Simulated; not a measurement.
# V2Na2F4O4, r2SCAN: a self-consistent calculation at fixed positions

Program: an electronic-structure code (development build), plane waves with its own PAW datasets. The cell matches entry 2019932 of the Crystallography Open Database, at 0.990 times its volume per atom.

## Input

Lengths are in Å, energies in eV and positions fractional. Keys for the starting density, mixing and convergence are left out.

```yaml
crystal:
  lattice:
    - [6.3474194, 0.0, 0.0]
    - [0.0, 3.61271712, 0.0]
    - [-2.49630282, 0.0, 6.72313201]
  atoms:
    - { symbol: V, position: [0.36125, 0.25, 0.28387] }
    - { symbol: V, position: [0.63875, 0.75, 0.71613] }
    - { symbol: Na, position: [0.135, 0.25, 0.70839] }
    - { symbol: Na, position: [0.865, 0.75, 0.29161] }
    - { symbol: F, position: [0.1213, 0.25, 0.3815] }
    - { symbol: F, position: [0.8787, 0.75, 0.6185] }
    - { symbol: F, position: [0.6398, 0.25, 0.2589] }
    - { symbol: F, position: [0.3602, 0.75, 0.7411] }
    - { symbol: O, position: [0.5938, 0.25, 0.643] }
    - { symbol: O, position: [0.4062, 0.75, 0.357] }
    - { symbol: O, position: [0.2142, 0.25, 0.0565] }
    - { symbol: O, position: [0.7858, 0.75, 0.9435] }
kpoints:
  mp_grid: { grid: [3, 5, 3], shift: [0.5, 0.0, 0.5] }
magnetization:
  spin_polarized: false
scf:
  occupations: { method: fermi_dirac }
  lower_state_search: "off"
hamiltonian:
  pseudopotentials: { kind: paw }
  xc: r2scan
basis:
  ecutwfc: 500
```

## Result

- Free energy: -14336.4052 eV per cell, -1194.7004 eV per atom (its zero depends on the PAW datasets)
- Energy extrapolated to zero smearing: -14336.4052 eV per cell
- Valence electrons: 96
- k-points at the start of the run: 15
- Spin: not polarised

Electrons near each atom are the smooth valence density's integral over a sphere (radii in Å: V 1.40, Na 1.40, F 0.96, O 0.95). The spheres may overlap, only waves up to 11 Å⁻¹ are summed, and the values aren't ionic charges.

| Atom | Electrons |
|---|---|
| V 1 | 14.34 |
| V 2 | 14.34 |
| Na 3 | 8.37 |
| Na 4 | 8.37 |
| F 5 | 6.77 |
| F 6 | 6.77 |
| F 7 | 6.77 |
| F 8 | 6.77 |
| O 9 | 5.73 |
| O 10 | 5.73 |
| O 11 | 5.75 |
| O 12 | 5.75 |

Long-wave Fourier components of the smooth valence density, as the integral over the cell of the density times exp(-iG·r), in electrons:

| h k l | d, Å | Re | Im |
|---|---|---|---|
| 0 0 1 | 6.723 | -16.1 | 0.00 |
| 1 0 0 | 5.950 | -9.37 | 0.00 |
| 1 0 -1 | 5.508 | 11.1 | 0.00 |
| 1 0 1 | 3.841 | -6.32 | 0.00 |
| 1 0 -2 | 3.494 | 7.50 | 0.00 |
| 0 0 2 | 3.362 | -33.4 | 0.00 |
| 0 1 1 | 3.182 | -18.1 | 0.00 |
| 0 1 -1 | 3.182 | 18.1 | 0.00 |
| 2 0 -1 | 3.158 | -24.9 | 0.00 |
| 1 1 0 | 3.088 | -25.5 | 0.00 |
| 1 -1 0 | 3.088 | 25.5 | 0.00 |
| 1 1 -1 | 3.021 | -14.7 | 0.00 |
| 1 -1 -1 | 3.021 | 14.7 | 0.00 |
| 2 0 0 | 2.975 | -10.6 | 0.00 |

This state isn't known to be the ground state.
